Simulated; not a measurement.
# Ba2Ti2O6, r2SCAN +U: a self-consistent calculation at fixed positions

Program: an electronic-structure code (development build), plane waves with its own PAW datasets. The cell matches entry 9014627 of the Crystallography Open Database, at 1.043 times its volume per atom.

## Input

Lengths are in Å, energies in eV and positions fractional. Keys for the starting density, mixing and convergence are left out.

```yaml
crystal:
  lattice:
    - [-4.03630969, -2.87518367, 2.88501943]
    - [0.0, 0.0, 5.77003886]
    - [-4.03630969, 2.87518367, 2.88501943]
  atoms:
    - { symbol: Ba, position: [0.0, 0.0, 0.0] }
    - { symbol: Ba, position: [0.5, 0.5, 0.5] }
    - { symbol: Ti, position: [0.25, 0.2643, 0.25] }
    - { symbol: Ti, position: [0.75, 0.7643, 0.75] }
    - { symbol: O, position: [0.0, 0.489, 0.0] }
    - { symbol: O, position: [0.5, 0.989, 0.5] }
    - { symbol: O, position: [0.4939, 0.49833, 0.0061] }
    - { symbol: O, position: [0.9939, 0.99833, 0.5061] }
    - { symbol: O, position: [0.0061, 0.49833, 0.4939] }
    - { symbol: O, position: [0.5061, 0.99833, 0.9939] }
kpoints:
  mp_grid: { grid: [4, 4, 4], shift: [0.0, 0.0, 0.0] }
magnetization:
  spin_polarized: true
scf:
  occupations: { method: gaussian, width: 0.1822 }
hamiltonian:
  pseudopotentials: { kind: paw }
  xc: r2scan
  hubbard:
    projectors: all-electron-ortho-atomic
    sites: [{ species: Ti, l: d, u_eff: 5.73 }]
basis:
  ecutwfc: 500
```

## Result

- Free energy: -20357.9819 eV per cell, -2035.7982 eV per atom (its zero depends on the PAW datasets)
- Energy extrapolated to zero smearing: -20357.9819 eV per cell
- Valence electrons: 80
- k-points at the start of the run: 18
- Spin: collinear, with every site's spin moment under 0.01 μB

Electrons near each atom are the smooth valence density's integral over a sphere (radii in Å: Ba 1.40, Ti 1.40, O 0.95). The spheres may overlap, only waves up to 11 Å⁻¹ are summed, and the values aren't ionic charges.

| Atom | Electrons |
|---|---|
| Ba 1 | 7.41 |
| Ba 2 | 7.41 |
| Ti 3 | 11.33 |
| Ti 4 | 11.33 |
| O 5 | 5.75 |
| O 6 | 5.75 |
| O 7 | 5.75 |
| O 8 | 5.75 |
| O 9 | 5.75 |
| O 10 | 5.75 |

Long-wave Fourier components of the smooth valence density, as its integral over the cell times exp(-iG·r), in electrons:

| h k l | d, Å | Re | Im |
|---|---|---|---|
| 0 1 1 | 4.073 | -16.8 | 1.65 |
| 1 1 0 | 4.073 | -16.8 | 1.65 |
| 1 0 1 | 4.036 | -16.9 | 0.00 |
| 1 2 1 | 2.885 | 10.7 | -1.65 |
| 1 0 -1 | 2.875 | 11.0 | 0.00 |
| 0 1 -1 | 2.867 | 10.9 | -2.55 |
| 1 1 2 | 2.867 | 10.9 | -2.55 |
| 1 -1 0 | 2.867 | 10.9 | 2.55 |
| 2 1 1 | 2.867 | 10.9 | -2.55 |
| 0 2 0 | 2.347 | 14.9 | 3.43 |
| 2 2 2 | 2.347 | 14.9 | 3.43 |
| 0 0 2 | 2.342 | 14.7 | 0.00 |
| 2 0 0 | 2.342 | 14.7 | 0.00 |
| 0 2 2 | 2.037 | 30.3 | -0.56 |

This state isn't known to be the ground state.
